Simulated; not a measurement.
# F6KYCs2, HSE06: a self-consistent calculation at fixed positions

Program: an electronic-structure code (development build), plane waves with its own PAW datasets. The cell matches entry 1539460 of the Crystallography Open Database, at 0.993 times its volume per atom.

## Input

Lengths are in Å, energies in eV and positions fractional. Keys for the starting density, mixing and convergence are left out.

```yaml
crystal:
  lattice:
    - [0.0, 4.711972, 4.711972]
    - [4.711972, 0.0, 4.711972]
    - [4.711972, 4.711972, 0.0]
  atoms:
    - { symbol: F, position: [0.775, 0.225, 0.225] }
    - { symbol: F, position: [0.225, 0.775, 0.225] }
    - { symbol: F, position: [0.225, 0.775, 0.775] }
    - { symbol: F, position: [0.775, 0.225, 0.775] }
    - { symbol: F, position: [0.225, 0.225, 0.775] }
    - { symbol: F, position: [0.775, 0.775, 0.225] }
    - { symbol: K, position: [0.5, 0.5, 0.5] }
    - { symbol: "Y", position: [0.0, 0.0, 0.0] }
    - { symbol: Cs, position: [0.25, 0.25, 0.25] }
    - { symbol: Cs, position: [0.75, 0.75, 0.75] }
kpoints:
  mp_grid: { grid: [2, 2, 2], shift: [0, 0, 0] }
magnetization:
  spin_polarized: false
scf:
  occupations: { method: fermi_dirac }
hamiltonian:
  pseudopotentials: { kind: paw }
  xc: hse06
basis:
  ecutwfc: 420
```

## Result

The hybrid ran on the mesh above. Its free energy and density were then corrected to a 4×4×4 mesh, by adding the change that a PBE run showed between the two meshes.

- Free energy: -21607.2081 eV per cell, -2160.7208 eV per atom (its zero depends on the PAW datasets)
- Valence electrons: 80
- k-points at the start of the run: 3
- Spin: not polarised

Electrons near each atom are the smooth valence density's integral over a sphere (radii in Å: F 0.96, K 1.40, Y 1.40, Cs 1.40). The spheres may overlap, only waves up to 11 Å⁻¹ are summed, and the values aren't ionic charges.

| Atom | Electrons |
|---|---|
| F 1 | 6.76 |
| F 2 | 6.76 |
| F 3 | 6.76 |
| F 4 | 6.76 |
| F 5 | 6.76 |
| F 6 | 6.76 |
| K 7 | 7.88 |
| Y 8 | 9.25 |
| Cs 9 | 6.68 |
| Cs 10 | 6.68 |

Long-wave Fourier components of the smooth valence density, as its integral over the cell times exp(-iG·r), in electrons:

| h k l | d, Å | Re | Im |
|---|---|---|---|
| 0 0 1 | 5.441 | 7.24 | 0.00 |
| 0 1 0 | 5.441 | 7.24 | 0.00 |
| 1 0 0 | 5.441 | 7.24 | 0.00 |
| 1 1 1 | 5.441 | 7.24 | 0.00 |
| 0 1 1 | 4.712 | 17.1 | 0.00 |
| 1 0 1 | 4.712 | 17.1 | 0.00 |
| 1 1 0 | 4.712 | 17.1 | 0.00 |
| 0 1 -1 | 3.332 | 8.07 | 0.00 |
| 1 0 -1 | 3.332 | 8.07 | 0.00 |
| 1 1 2 | 3.332 | 8.07 | 0.00 |
| 1 2 1 | 3.332 | 8.07 | 0.00 |
| 1 -1 0 | 3.332 | 8.07 | 0.00 |
| 2 1 1 | 3.332 | 8.07 | 0.00 |
| 0 1 2 | 2.841 | -1.39 | 0.00 |

This state isn't known to be the ground state.
